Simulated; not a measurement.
# O2H2Li2, r2SCAN: a self-consistent calculation at fixed positions

Program: an electronic-structure code (development build), plane waves with its own PAW datasets. The cell is strained, with displaced atoms. It was generated, and needn't be a real material.

## Input

Lengths are in Å, energies in eV and positions fractional. Keys for the starting density, mixing and convergence are left out.

```yaml
crystal:
  lattice:
    - [3.583264, 3.9e-05, 0.000654]
    - [3.9e-05, 3.578733, 0.000478]
    - [0.000799, 0.000584, 4.375999]
  atoms:
    - { symbol: O, position: [0.014955, 0.515799, 0.208086] }
    - { symbol: O, position: [0.50849, 0.017851, 0.795161] }
    - { symbol: H, position: [0.026, 0.526554, 0.405425] }
    - { symbol: H, position: [0.483841, 0.009662, 0.616589] }
    - { symbol: Li, position: [0.028757, 0.003245, 0.003179] }
    - { symbol: Li, position: [0.50571, 0.517189, 0.972158] }
kpoints:
  mp_grid: { grid: [5, 5, 4], shift: [0.5, 0.0, 0.5] }
magnetization:
  spin_polarized: false
scf:
  occupations: { method: fermi_dirac, width: 0.028 }
  lower_state_search: "off"
hamiltonian:
  pseudopotentials: { kind: paw }
  xc: r2scan
basis:
  ecutwfc: 500
```

## Result

- Free energy: -1582.3934 eV per cell, -263.7322 eV per atom (its zero depends on the PAW datasets)
- Energy extrapolated to zero smearing: -1582.3934 eV per cell
- Valence electrons: 20
- k-points at the start of the run: 50
- Spin: not polarised

Electrons near each atom are the smooth valence density's integral over a sphere (radii in Å: O 0.95, H 0.66, Li 1.40). The spheres may overlap, only waves up to 11 Å⁻¹ are summed, and the values aren't ionic charges.

| Atom | Electrons |
|---|---|
| O 1 | 5.98 |
| O 2 | 6.08 |
| H 3 | 1.37 |
| H 4 | 1.68 |
| Li 5 | 3.49 |
| Li 6 | 3.49 |

Long-wave Fourier components of the smooth valence density, as its integral over the cell times exp(-iG·r), in electrons:

| h k l | d, Å | Re | Im |
|---|---|---|---|
| 0 0 1 | 4.376 | 6.37 | 0.36 |
| 1 0 0 | 3.583 | -0.08 | -0.65 |
| 0 1 0 | 3.579 | 0.04 | 0.17 |
| 1 0 1 | 2.773 | -0.79 | -9.68 |
| 1 0 -1 | 2.772 | 0.52 | 9.21 |
| 0 1 1 | 2.771 | 1.10 | 8.83 |
| 0 1 -1 | 2.770 | -0.77 | -8.62 |
| 1 1 0 | 2.532 | -5.38 | 0.97 |
| 1 -1 0 | 2.532 | -5.49 | -0.48 |
| 1 1 1 | 2.192 | 2.07 | -0.15 |
| 1 -1 1 | 2.192 | 2.06 | 0.03 |
| 1 -1 -1 | 2.192 | 1.66 | -0.36 |
| 1 1 -1 | 2.191 | 1.63 | -0.46 |
| 0 0 2 | 2.188 | -2.77 | 0.60 |

This state isn't known to be the ground state.
